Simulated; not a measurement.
# PdRb2Cl6Br, PBE: a self-consistent calculation at fixed positions

Program: an electronic-structure code (development build), plane waves with its own PAW datasets. The cell is a crystal's, with a point defect. It was generated, and needn't be a real material.

## Input

Lengths are in Å, energies in eV and positions fractional. Keys for the starting density, mixing and convergence are left out.

```yaml
crystal:
  lattice:
    - [-0.001482, 5.286824, 5.29281]
    - [5.294339, 0.001316, 5.290012]
    - [5.274911, 5.264597, 0.020745]
  atoms:
    - { symbol: Pd, position: [0.027159, 0.984891, 0.956476] }
    - { symbol: Rb, position: [0.279055, 0.215887, 0.256013] }
    - { symbol: Rb, position: [0.706857, 0.726909, 0.759587] }
    - { symbol: Cl, position: [0.722849, 0.24101, 0.252397] }
    - { symbol: Cl, position: [0.244444, 0.735818, 0.244265] }
    - { symbol: Cl, position: [0.236008, 0.763275, 0.758918] }
    - { symbol: Cl, position: [0.753646, 0.256175, 0.759108] }
    - { symbol: Cl, position: [0.242874, 0.246328, 0.775133] }
    - { symbol: Cl, position: [0.709199, 0.791581, 0.237639] }
    - { symbol: Br, position: [0.583851, 0.492371, 0.435286] }
kpoints:
  mp_grid: { grid: [3, 3, 3], shift: [0.5, 0.0, 0.0] }
magnetization:
  spin_polarized: false
scf:
  occupations: { method: fermi_dirac }
  lower_state_search: "off"
hamiltonian:
  pseudopotentials: { kind: paw }
  xc: pbe
basis:
  ecutwfc: 420
```

## Result

- Free energy: -22775.2800 eV per cell, -2277.5280 eV per atom (its zero depends on the PAW datasets)
- Energy extrapolated to zero smearing: -22775.2019 eV per cell
- Valence electrons: 85
- k-points at the start of the run: 14
- Spin: not polarised

Electrons near each atom are the smooth valence density's integral over a sphere (radii in Å: Pd 1.40, Rb 1.40, Cl 1.28, Br 1.40). The spheres may overlap, only waves up to 11 Å⁻¹ are summed, and the values aren't ionic charges.

| Atom | Electrons |
|---|---|
| Pd 1 | 17.07 |
| Rb 2 | 7.43 |
| Rb 3 | 7.43 |
| Cl 4 | 6.14 |
| Cl 5 | 6.12 |
| Cl 6 | 6.26 |
| Cl 7 | 6.15 |
| Cl 8 | 6.13 |
| Cl 9 | 6.16 |
| Br 10 | 5.97 |

Long-wave Fourier components of the smooth valence density, as its integral over the cell times exp(-iG·r), in electrons:

| h k l | d, Å | Re | Im |
|---|---|---|---|
| 1 0 0 | 6.108 | 6.37 | -0.57 |
| 1 1 1 | 6.105 | 14.9 | 4.01 |
| 0 1 0 | 6.103 | 12.6 | 1.08 |
| 0 0 1 | 6.073 | 12.7 | 2.16 |
| 0 1 1 | 5.285 | 16.9 | 4.92 |
| 1 1 0 | 5.281 | 18.2 | -5.10 |
| 1 0 1 | 5.275 | 18.1 | 3.33 |
| 1 2 1 | 3.742 | 17.3 | 8.37 |
| 1 -1 0 | 3.741 | 16.4 | -5.74 |
| 2 1 1 | 3.740 | 16.7 | 0.69 |
| 1 0 -1 | 3.729 | 15.6 | -10.8 |
| 1 1 2 | 3.726 | 16.6 | 7.64 |
| 0 1 -1 | 3.724 | 18.0 | -0.75 |
| 0 2 1 | 3.192 | 6.09 | 3.37 |

This state isn't known to be the ground state.
